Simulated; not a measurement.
# Bi2O4Br2Sr2, a composed functional: a self-consistent calculation at fixed positions

Program: an electronic-structure code (development build), plane waves with its own PAW datasets. The cell is a known structure type with other elements put in, at an estimated volume, with no exact symmetry. It was generated, and needn't be a real material.

## Input

Lengths are in Å, energies in eV and positions fractional. Keys for the starting density, mixing and convergence are left out.

```yaml
crystal:
  lattice:
    - [5.50379344, -0.05546191, -0.00773049]
    - [2.81355883, -6.16379018, 0.03701742]
    - [0.00756748, 0.03599788, -5.35766701]
  atoms:
    - { symbol: Bi, position: [0.03312, 0.855858, 0.768012] }
    - { symbol: Bi, position: [0.917747, 0.175818, 0.252114] }
    - { symbol: O, position: [0.262331, 0.962106, 0.029841] }
    - { symbol: O, position: [0.736512, 0.003489, 0.519018] }
    - { symbol: O, position: [0.792547, 0.967431, 0.030528] }
    - { symbol: O, position: [0.243802, 0.02503, 0.502986] }
    - { symbol: Br, position: [0.720192, 0.494056, 0.732124] }
    - { symbol: Br, position: [0.251014, 0.495889, 0.25373] }
    - { symbol: Sr, position: [0.375326, 0.233142, 0.715861] }
    - { symbol: Sr, position: [0.610588, 0.775039, 0.29102] }
kpoints:
  mp_grid: { grid: [4, 3, 4], shift: [0.0, 0.0, 0.0] }
magnetization:
  spin_polarized: false
scf:
  occupations: { method: methfessel_paxton, width: 0.0622 }
  lower_state_search: "off"
hamiltonian:
  pseudopotentials: { kind: paw }
  xc: { exchange: rpbe, correlation: none }
basis:
  ecutwfc: 420
```

## Result

- Free energy: -39279.0543 eV per cell, -3927.9054 eV per atom (its zero depends on the PAW datasets)
- Energy extrapolated to zero smearing: -39279.0543 eV per cell
- Valence electrons: 88
- k-points at the start of the run: 26
- Spin: not polarised

Electrons near each atom are the smooth valence density's integral over a sphere (radii in Å: Bi 1.40, O 0.95, Br 1.40, Sr 1.40). The spheres may overlap, only waves up to 11 Å⁻¹ are summed, and the values aren't ionic charges.

| Atom | Electrons |
|---|---|
| Bi 1 | 13.36 |
| Bi 2 | 12.89 |
| O 3 | 5.73 |
| O 4 | 5.84 |
| O 5 | 5.90 |
| O 6 | 5.78 |
| Br 7 | 6.22 |
| Br 8 | 6.21 |
| Sr 9 | 8.32 |
| Sr 10 | 8.29 |

Long-wave Fourier components of the smooth valence density, as the integral over the cell of the density times exp(-iG·r), in electrons:

| h k l | d, Å | Re | Im |
|---|---|---|---|
| 0 1 0 | 6.135 | 26.3 | -0.18 |
| 0 0 1 | 5.357 | -3.25 | -1.36 |
| 1 1 0 | 5.059 | 8.47 | 0.99 |
| 1 0 0 | 4.984 | 10.1 | 2.35 |
| 0 1 -1 | 4.062 | 4.92 | 3.81 |
| 0 1 1 | 4.009 | -3.88 | 4.11 |
| 1 1 -1 | 3.683 | 15.9 | 1.43 |
| 1 1 1 | 3.673 | -6.54 | 1.21 |
| 1 0 1 | 3.664 | 10.1 | -0.47 |
| 1 0 -1 | 3.634 | -1.87 | -1.18 |
| 1 2 0 | 3.315 | 3.00 | 0.44 |
| 1 -1 0 | 3.251 | 10.6 | 0.92 |
| 0 2 0 | 3.067 | 7.24 | 4.61 |
| 1 2 -1 | 2.830 | 28.7 | 1.34 |

This state isn't known to be the ground state.
